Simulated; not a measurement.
# Rb2Cu2Np2S6, r2SCAN: a self-consistent calculation at fixed positions

Program: an electronic-structure code (development build), plane waves with its own PAW datasets. The cell matches entry 4303823 of the Crystallography Open Database, at 1.022 times its volume per atom.

## Input

Lengths are in Å, energies in eV and positions fractional. Keys for the starting density, mixing and convergence are left out.

```yaml
crystal:
  lattice:
    - [1.99529219, 7.23761133, 0.0]
    - [1.99529219, -7.23761133, 0.0]
    - [0.0, 0.0, -10.29649533]
  atoms:
    - { symbol: Rb, position: [0.7418, 0.2582, 0.75] }
    - { symbol: Rb, position: [0.2582, 0.7418, 0.25] }
    - { symbol: Cu, position: [0.46517, 0.53483, 0.75] }
    - { symbol: Cu, position: [0.53483, 0.46517, 0.25] }
    - { symbol: Np, position: [0.0, 0.0, 0.0] }
    - { symbol: Np, position: [0.0, 0.0, 0.5] }
    - { symbol: S, position: [0.05873, 0.94127, 0.75] }
    - { symbol: S, position: [0.94127, 0.05873, 0.25] }
    - { symbol: S, position: [0.37895, 0.62105, 0.94161] }
    - { symbol: S, position: [0.62105, 0.37895, 0.44161] }
    - { symbol: S, position: [0.62105, 0.37895, 0.05839] }
    - { symbol: S, position: [0.37895, 0.62105, 0.55839] }
kpoints:
  mp_grid: { grid: [5, 5, 2], shift: [0.5, 0.5, 0.5] }
magnetization:
  spin_polarized: false
scf:
  occupations: { method: gaussian, width: 0.2519 }
  lower_state_search: standard
hamiltonian:
  pseudopotentials: { kind: paw }
  xc: r2scan
basis:
  ecutwfc: 500
```

## Result

- Free energy: -54412.1068 eV per cell, -4534.3422 eV per atom (its zero depends on the PAW datasets)
- Energy extrapolated to zero smearing: -54411.8749 eV per cell
- Valence electrons: 122
- k-points at the start of the run: 9
- Spin: not polarised

Electrons near each atom are the smooth valence density's integral over a sphere (radii in Å: Rb 1.40, Cu 1.40, Np 1.40, S 1.32). The spheres may overlap, only waves up to 11 Å⁻¹ are summed, and the values aren't ionic charges.

| Atom | Electrons |
|---|---|
| Rb 1 | 7.48 |
| Rb 2 | 7.48 |
| Cu 3 | 18.67 |
| Cu 4 | 18.67 |
| Np 5 | 12.05 |
| Np 6 | 12.05 |
| S 7 | 5.47 |
| S 8 | 5.47 |
| S 9 | 5.41 |
| S 10 | 5.41 |
| S 11 | 5.41 |
| S 12 | 5.41 |

Long-wave Fourier components of the smooth valence density, as the integral over the cell of the density times exp(-iG·r), in electrons:

| h k l | d, Å | Re | Im |
|---|---|---|---|
| 1 -1 0 | 7.238 | 51.6 | 0.00 |
| 1 -1 1 | 5.921 | -13.9 | 0.00 |
| 1 -1 -1 | 5.921 | 13.9 | 0.00 |
| 0 0 2 | 5.148 | -21.2 | 0.00 |
| 1 -1 2 | 4.195 | -4.77 | 0.00 |
| 1 -1 -2 | 4.195 | -4.77 | 0.00 |
| 0 1 0 | 3.847 | -18.4 | 0.00 |
| 1 0 0 | 3.847 | -18.4 | 0.00 |
| 2 -2 0 | 3.619 | 33.2 | 0.00 |
| 0 1 1 | 3.604 | -2.49 | 0.00 |
| 0 1 -1 | 3.604 | 2.49 | 0.00 |
| 1 0 1 | 3.604 | 2.49 | 0.00 |
| 1 0 -1 | 3.604 | -2.49 | 0.00 |
| 2 -2 1 | 3.414 | -19.6 | 0.00 |

This state isn't known to be the ground state.
